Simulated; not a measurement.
# Sb2Cl6LiMo, PBE +U: a self-consistent calculation at fixed positions

Program: an electronic-structure code (development build), plane waves with its own PAW datasets. The cell is a known structure type with other elements put in, at an estimated volume. It was generated, and needn't be a real material.

## Input

Lengths are in Å, energies in eV and positions fractional. Keys for the starting density, mixing and convergence are left out.

```yaml
crystal:
  lattice:
    - [0.0, 5.02067715, 5.02067715]
    - [5.02067715, 0.0, 5.02067715]
    - [5.02067715, 5.02067715, 0.0]
  atoms:
    - { symbol: Sb, position: [0.25, 0.25, 0.25] }
    - { symbol: Sb, position: [0.75, 0.75, 0.75] }
    - { symbol: Cl, position: [0.765, 0.235, 0.235] }
    - { symbol: Cl, position: [0.235, 0.765, 0.235] }
    - { symbol: Cl, position: [0.235, 0.765, 0.765] }
    - { symbol: Cl, position: [0.765, 0.235, 0.765] }
    - { symbol: Cl, position: [0.235, 0.235, 0.765] }
    - { symbol: Cl, position: [0.765, 0.765, 0.235] }
    - { symbol: Li, position: [0.5, 0.5, 0.5] }
    - { symbol: Mo, position: [0.0, 0.0, 0.0], spin: 2.0 }
kpoints:
  mp_grid: { grid: [3, 3, 3], shift: [0.0, 0.0, 0.0] }
magnetization:
  spin_polarized: true
scf:
  occupations: { method: fermi_dirac }
hamiltonian:
  pseudopotentials: { kind: paw }
  xc: pbe
  hubbard:
    projectors: all-electron-ortho-atomic
    sites: [{ species: Mo, l: d, u_eff: 2.49 }]
basis:
  ecutwfc: 420
```

## Result

- Free energy: -24609.0186 eV per cell, -2460.9019 eV per atom (its zero depends on the PAW datasets)
- Energy extrapolated to zero smearing: -24608.9200 eV per cell
- Valence electrons: 89
- k-points at the start of the run: 4
- Spin: collinear
- Total spin moment of the cell: about -1.0 μB

Electrons near each atom are the smooth valence density's integral over a sphere (radii in Å: Sb 1.40, Cl 1.28, Li 1.40, Mo 1.40). The spheres may overlap, only waves up to 11 Å⁻¹ are summed, and the values aren't ionic charges. The spin moments are the program's own, from other spheres that don't overlap.

| Atom | Electrons | Spin moment, μB |
|---|---|---|
| Sb 1 | 12.69 | -1.24 |
| Sb 2 | 12.69 | -1.24 |
| Cl 3 | 6.26 | -0.02 |
| Cl 4 | 6.26 | -0.02 |
| Cl 5 | 6.26 | -0.02 |
| Cl 6 | 6.26 | -0.02 |
| Cl 7 | 6.26 | -0.02 |
| Cl 8 | 6.26 | -0.02 |
| Li 9 | 2.42 | 0.00 |
| Mo 10 | 12.77 | 1.83 |

Eigenvalues of the Hubbard occupation matrices (spin up; spin down):

- Mo 10 4d: 0.37 0.37 0.96 0.96 0.96; 0.16 0.16 0.16 0.31 0.31

Long-wave Fourier components of the smooth valence density, as its integral over the cell times exp(-iG·r), in electrons:

| h k l | d, Å | Re | Im |
|---|---|---|---|
| 0 0 1 | 5.797 | 12.5 | 0.00 |
| 0 1 0 | 5.797 | 12.5 | 0.00 |
| 1 0 0 | 5.797 | 12.5 | 0.00 |
| 1 1 1 | 5.797 | 12.5 | 0.00 |
| 0 1 1 | 5.021 | 0.53 | 0.00 |
| 1 0 1 | 5.021 | 0.53 | 0.00 |
| 1 1 0 | 5.021 | 0.53 | 0.00 |
| 0 1 -1 | 3.550 | 22.2 | 0.00 |
| 1 0 -1 | 3.550 | 22.2 | 0.00 |
| 1 1 2 | 3.550 | 22.2 | 0.00 |
| 1 2 1 | 3.550 | 22.2 | 0.00 |
| 1 -1 0 | 3.550 | 22.2 | 0.00 |
| 2 1 1 | 3.550 | 22.2 | 0.00 |
| 0 1 2 | 3.028 | 5.31 | 0.00 |

This state isn't known to be the ground state.
